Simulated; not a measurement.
# PtYb, a composed functional: a self-consistent calculation at fixed positions

Program: an electronic-structure code (development build), plane waves with its own PAW datasets. The cell is a known structure type with other elements put in, at an estimated volume. It was generated, and needn't be a real material.

## Input

Lengths are in Å, energies in eV and positions fractional. Keys for the starting density, mixing and convergence are left out.

```yaml
crystal:
  lattice:
    - [3.44584, 0.0, 0.0]
    - [0.0, 3.44584, 0.0]
    - [0.0, 0.0, 3.44584]
  atoms:
    - { symbol: Pt, position: [0.0, 0.0, 0.0] }
    - { symbol: Yb, position: [0.5, 0.5, 0.5] }
kpoints:
  mp_grid: { grid: [5, 5, 5], shift: [0.0, 0.0, 0.0] }
magnetization:
  spin_polarized: false
scf:
  occupations: { method: tetrahedron }
  lower_state_search: "off"
hamiltonian:
  pseudopotentials: { kind: paw }
  xc: { exchange: { b88: 0.42, slater: 0.58 }, correlation: pbe }
basis:
  ecutwfc: 420
```

## Result

- Free energy: -25953.6702 eV per cell, -12976.8351 eV per atom (its zero depends on the PAW datasets)
- Valence electrons: 42
- k-points at the start of the run: 10
- Spin: not polarised

Electrons near each atom are the smooth valence density's integral over a sphere (radii in Å: Pt 1.40, Yb 1.40). The spheres may overlap, only waves up to 11 Å⁻¹ are summed, and the values aren't ionic charges.

| Atom | Electrons |
|---|---|
| Pt 1 | 16.92 |
| Yb 2 | 22.17 |

Long-wave Fourier components of the smooth valence density, as the integral over the cell of the density times exp(-iG·r), in electrons:

| h k l | d, Å | Re | Im |
|---|---|---|---|
| 0 0 1 | 3.446 | -5.51 | 0.00 |
| 0 1 0 | 3.446 | -5.51 | 0.00 |
| 1 0 0 | 3.446 | -5.51 | 0.00 |
| 0 1 1 | 2.437 | 22.8 | 0.00 |
| 0 1 -1 | 2.437 | 22.8 | 0.00 |
| 1 0 1 | 2.437 | 22.8 | 0.00 |
| 1 0 -1 | 2.437 | 22.8 | 0.00 |
| 1 1 0 | 2.437 | 22.8 | 0.00 |
| 1 -1 0 | 2.437 | 22.8 | 0.00 |
| 1 1 1 | 1.990 | -5.60 | 0.00 |
| 1 1 -1 | 1.990 | -5.60 | 0.00 |
| 1 -1 1 | 1.990 | -5.60 | 0.00 |
| 1 -1 -1 | 1.990 | -5.60 | 0.00 |
| 0 0 2 | 1.723 | 14.6 | 0.00 |

This state isn't known to be the ground state.
